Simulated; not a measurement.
# Ba2Hg2P2F2, r2SCAN with spin-orbit coupling: a self-consistent calculation at fixed positions

Program: an electronic-structure code (development build), plane waves with its own PAW datasets. The cell is a known structure type with other elements put in, at an estimated volume. It was generated, and needn't be a real material.

## Input

Lengths are in Å, energies in eV and positions fractional. Keys for the starting density, mixing and convergence are left out.

```yaml
crystal:
  lattice:
    - [4.397061, 0.0, 0.0]
    - [0.0, 4.397061, 0.0]
    - [0.0, 0.0, 10.005173]
  atoms:
    - { symbol: Ba, position: [0.25, 0.25, 0.33177] }
    - { symbol: Ba, position: [0.75, 0.75, 0.66823] }
    - { symbol: Hg, position: [0.25, 0.75, 0.0] }
    - { symbol: Hg, position: [0.75, 0.25, 0.0] }
    - { symbol: P, position: [0.75, 0.75, 0.1491] }
    - { symbol: P, position: [0.25, 0.25, 0.8509] }
    - { symbol: F, position: [0.25, 0.75, 0.5] }
    - { symbol: F, position: [0.75, 0.25, 0.5] }
kpoints:
  mp_grid: { grid: [4, 4, 2], shift: [0.0, 0.0, 0.0] }
magnetization:
  noncollinear: true
  spin_orbit: true
scf:
  occupations: { method: gaussian, width: 0.1521 }
hamiltonian:
  pseudopotentials: { kind: paw_fr }
  xc: r2scan
basis:
  ecutwfc: 500
```

## Result

- Free energy: -42653.8129 eV per cell, -5331.7266 eV per atom (its zero depends on the PAW datasets)
- Energy extrapolated to zero smearing: -42653.8071 eV per cell
- Valence electrons: 84
- k-points at the start of the run: 12
- Spin: spinor wavefunctions, with every site's spin moment under 0.01 μB

Electrons near each atom are the smooth valence density's integral over a sphere (radii in Å: Ba 1.40, Hg 1.40, P 1.39, F 0.96). The spheres may overlap, only waves up to 11 Å⁻¹ are summed, and the values aren't ionic charges.

| Atom | Electrons |
|---|---|
| Ba 1 | 7.29 |
| Ba 2 | 7.29 |
| Hg 3 | 18.69 |
| Hg 4 | 18.69 |
| P 5 | 4.46 |
| P 6 | 4.46 |
| F 7 | 6.71 |
| F 8 | 6.71 |

Long-wave Fourier components of the smooth valence density, as its integral over the cell times exp(-iG·r), in electrons:

| h k l | d, Å | Re | Im |
|---|---|---|---|
| 0 0 1 | 10.005 | 21.1 | 0.00 |
| 0 0 2 | 5.003 | 37.5 | 0.00 |
| 0 1 1 | 4.026 | -4.24 | 0.00 |
| 0 1 -1 | 4.026 | 4.24 | 0.00 |
| 1 0 1 | 4.026 | -4.24 | 0.00 |
| 1 0 -1 | 4.026 | 4.24 | 0.00 |
| 0 0 3 | 3.335 | 19.2 | 0.00 |
| 0 1 2 | 3.303 | 11.0 | 0.00 |
| 0 1 -2 | 3.303 | -11.0 | 0.00 |
| 1 0 2 | 3.303 | 11.0 | 0.00 |
| 1 0 -2 | 3.303 | -11.0 | 0.00 |
| 1 1 0 | 3.109 | 25.9 | 0.00 |
| 1 -1 0 | 3.109 | -25.9 | 0.00 |
| 1 1 1 | 2.969 | 15.0 | 0.00 |

This state isn't known to be the ground state.
